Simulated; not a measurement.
# Ir3Zr, PBE: a self-consistent calculation at fixed positions

Program: an electronic-structure code (development build), plane waves with its own PAW datasets. The cell is a known structure type with other elements put in, at an estimated volume. It was generated, and needn't be a real material.

## Input

Lengths are in Å, energies in eV and positions fractional. Keys for the starting density, mixing and convergence are left out.

```yaml
crystal:
  lattice:
    - [3.677166, 0.0, 0.0]
    - [0.0, 3.677166, 0.0]
    - [0.0, 0.0, 3.677166]
  atoms:
    - { symbol: Ir, position: [0.0, 0.5, 0.5] }
    - { symbol: Ir, position: [0.5, 0.0, 0.5] }
    - { symbol: Ir, position: [0.5, 0.5, 0.0] }
    - { symbol: Zr, position: [0.0, 0.0, 0.0] }
kpoints:
  mp_grid: { grid: [5, 5, 5], shift: [0.5, 0.5, 0.5] }
magnetization:
  spin_polarized: false
scf:
  occupations: { method: fermi_dirac }
  lower_state_search: "off"
hamiltonian:
  pseudopotentials: { kind: paw }
  xc: pbe
basis:
  ecutwfc: 420
```

## Result

- Free energy: -39989.0298 eV per cell, -9997.2575 eV per atom (its zero depends on the PAW datasets)
- Energy extrapolated to zero smearing: -39988.9815 eV per cell
- Valence electrons: 63
- k-points at the start of the run: 10
- Spin: not polarised

Electrons near each atom are the smooth valence density's integral over a sphere (radii in Å: Ir 1.40, Zr 1.40). The spheres may overlap, only waves up to 11 Å⁻¹ are summed, and the values aren't ionic charges.

| Atom | Electrons |
|---|---|
| Ir 1 | 16.88 |
| Ir 2 | 16.88 |
| Ir 3 | 16.88 |
| Zr 4 | 11.29 |

Long-wave Fourier components of the smooth valence density, as its integral over the cell times exp(-iG·r), in electrons:

| h k l | d, Å | Re | Im |
|---|---|---|---|
| 0 0 1 | 3.677 | -4.34 | 0.00 |
| 0 1 0 | 3.677 | -4.34 | 0.00 |
| 1 0 0 | 3.677 | -4.34 | 0.00 |
| 0 1 1 | 2.600 | -3.53 | 0.00 |
| 0 1 -1 | 2.600 | -3.53 | 0.00 |
| 1 0 1 | 2.600 | -3.53 | 0.00 |
| 1 0 -1 | 2.600 | -3.53 | 0.00 |
| 1 1 0 | 2.600 | -3.53 | 0.00 |
| 1 -1 0 | 2.600 | -3.53 | 0.00 |
| 1 1 1 | 2.123 | 22.5 | 0.00 |
| 1 1 -1 | 2.123 | 22.5 | 0.00 |
| 1 -1 1 | 2.123 | 22.5 | 0.00 |
| 1 -1 -1 | 2.123 | 22.5 | 0.00 |
| 0 0 2 | 1.839 | 17.0 | 0.00 |

This state isn't known to be the ground state.
